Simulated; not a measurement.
# Ir3GeN, HSE06: a self-consistent calculation at fixed positions

Program: an electronic-structure code (development build), plane waves with its own PAW datasets. The cell is a known structure type with other elements put in, at an estimated volume. It was generated, and needn't be a real material.

## Input

Lengths are in Å, energies in eV and positions fractional. Keys for the starting density, mixing and convergence are left out.

```yaml
crystal:
  lattice:
    - [4.031593, 0.0, 0.0]
    - [0.0, 4.031593, 0.0]
    - [0.0, 0.0, 4.031593]
  atoms:
    - { symbol: Ir, position: [0.5, 0.5, 0.0], spin: 1.0 }
    - { symbol: Ir, position: [0.0, 0.5, 0.5], spin: 1.0 }
    - { symbol: Ir, position: [0.5, 0.0, 0.5], spin: 1.0 }
    - { symbol: Ge, position: [0.0, 0.0, 0.0], spin: 0.0 }
    - { symbol: "N", position: [0.5, 0.5, 0.5], spin: 0.0 }
kpoints:
  mp_grid: { grid: [3, 3, 3], shift: [0, 0, 0] }
magnetization:
  spin_polarized: true
scf:
  occupations: { method: fermi_dirac, width: 0.1365 }
hamiltonian:
  pseudopotentials: { kind: paw }
  xc: hse06
basis:
  ecutwfc: 420
```

## Result

The hybrid ran on the mesh above. Its free energy and density were then corrected to a 5×5×5 mesh, by adding the change that a PBE run showed between the two meshes.

- Free energy: -40486.5028 eV per cell, -8097.3006 eV per atom (its zero depends on the PAW datasets)
- Valence electrons: 70
- k-points at the start of the run: 4
- Spin: collinear
- Total spin moment of the cell: about -0.6 μB

Electrons near each atom are the smooth valence density's integral over a sphere (radii in Å: Ir 1.40, Ge 1.40, N 1.02). The spheres may overlap, only waves up to 11 Å⁻¹ are summed, and the values aren't ionic charges. The spin moments are the program's own, from other spheres that don't overlap.

| Atom | Electrons | Spin moment, μB |
|---|---|---|
| Ir 1 | 16.31 | -0.12 |
| Ir 2 | 16.31 | -0.12 |
| Ir 3 | 16.31 | -0.12 |
| Ge 4 | 12.80 | -0.01 |
| N 5 | 5.45 | -0.16 |

Long-wave Fourier components of the smooth valence density, as its integral over the cell times exp(-iG·r), in electrons:

| h k l | d, Å | Re | Im |
|---|---|---|---|
| 0 0 1 | 4.032 | -5.23 | 0.00 |
| 0 1 0 | 4.032 | -5.23 | 0.00 |
| 1 0 0 | 4.032 | -5.23 | 0.00 |
| 0 1 1 | 2.851 | 2.90 | 0.00 |
| 0 1 -1 | 2.851 | 2.90 | 0.00 |
| 1 0 1 | 2.851 | 2.90 | 0.00 |
| 1 0 -1 | 2.851 | 2.90 | 0.00 |
| 1 1 0 | 2.851 | 2.90 | 0.00 |
| 1 -1 0 | 2.851 | 2.90 | 0.00 |
| 1 1 1 | 2.328 | 27.5 | 0.00 |
| 1 1 -1 | 2.328 | 27.5 | 0.00 |
| 1 -1 1 | 2.328 | 27.5 | 0.00 |
| 1 -1 -1 | 2.328 | 27.5 | 0.00 |
| 0 0 2 | 2.016 | 26.8 | 0.00 |

This state isn't known to be the ground state.
